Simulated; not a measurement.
# Fe3Al3, r2SCAN: a self-consistent calculation at fixed positions

Program: an electronic-structure code (development build), plane waves with its own PAW datasets. The cell is a slab in vacuum. It was generated, and needn't be a real material.

## Input

Lengths are in Å, energies in eV and positions fractional. Keys for the starting density, mixing and convergence are left out.

```yaml
crystal:
  lattice:
    - [2.881718, 0.0, 0.0]
    - [0.068161, 2.924297, 0.0]
    - [0.0, 0.0, 24.23431343]
  atoms:
    - { symbol: Fe, position: [0.521561, 0.489036, 0.4081278] }
    - { symbol: Fe, position: [0.560071, 0.521805, 0.53003675] }
    - { symbol: Fe, position: [0.610362, 0.498036, 0.64925765] }
    - { symbol: Al, position: [0.008458, 0.012857, 0.35074235] }
    - { symbol: Al, position: [0.055042, 0.998171, 0.46851981] }
    - { symbol: Al, position: [0.123877, 0.027871, 0.59108303] }
kpoints:
  mp_grid: { grid: [6, 6, 1], shift: [0.0, 0.5, 0.0] }
magnetization:
  spin_polarized: false
scf:
  occupations: { method: fermi_dirac }
  lower_state_search: "off"
hamiltonian:
  pseudopotentials: { kind: paw }
  xc: r2scan
efield:
  axis: 3
  dipole_correction: true
  amplitude: -0.205
basis:
  ecutwfc: 500
```

## Result

- Free energy: -15075.9359 eV per cell, -2512.6560 eV per atom (its zero depends on the PAW datasets)
- Energy extrapolated to zero smearing: -15075.7983 eV per cell
- Valence electrons: 57
- k-points at the start of the run: 18
- Spin: not polarised

Electrons near each atom are the smooth valence density's integral over a sphere (radii in Å: Fe 1.40, Al 1.40). The spheres may overlap, only waves up to 11 Å⁻¹ are summed, and the values aren't ionic charges.

| Atom | Electrons |
|---|---|
| Fe 1 | 16.04 |
| Fe 2 | 15.95 |
| Fe 3 | 15.49 |
| Al 4 | 2.20 |
| Al 5 | 2.57 |
| Al 6 | 2.60 |

Long-wave Fourier components of the smooth valence density, as its integral over the cell times exp(-iG·r), in electrons:

| h k l | d, Å | Re | Im |
|---|---|---|---|
| 0 0 1 | 24.234 | -45.4 | 5.80 |
| 0 0 2 | 12.117 | 19.1 | -5.21 |
| 0 0 3 | 8.078 | 4.58 | -1.73 |
| 0 0 4 | 6.059 | -12.8 | 7.94 |
| 0 0 5 | 4.847 | 6.57 | -5.44 |
| 0 0 6 | 4.039 | 3.65 | -7.34 |
| 0 0 7 | 3.462 | -7.81 | 23.4 |
| 0 0 8 | 3.029 | 3.98 | -32.3 |
| 0 1 0 | 2.924 | -32.5 | 0.49 |
| 0 1 1 | 2.903 | 25.4 | -5.68 |
| 0 1 -1 | 2.903 | 26.6 | 4.31 |
| 1 0 0 | 2.881 | -29.1 | 12.2 |
| 1 0 1 | 2.861 | 18.2 | -11.9 |
| 1 0 -1 | 2.861 | 29.1 | -6.21 |

This state isn't known to be the ground state.
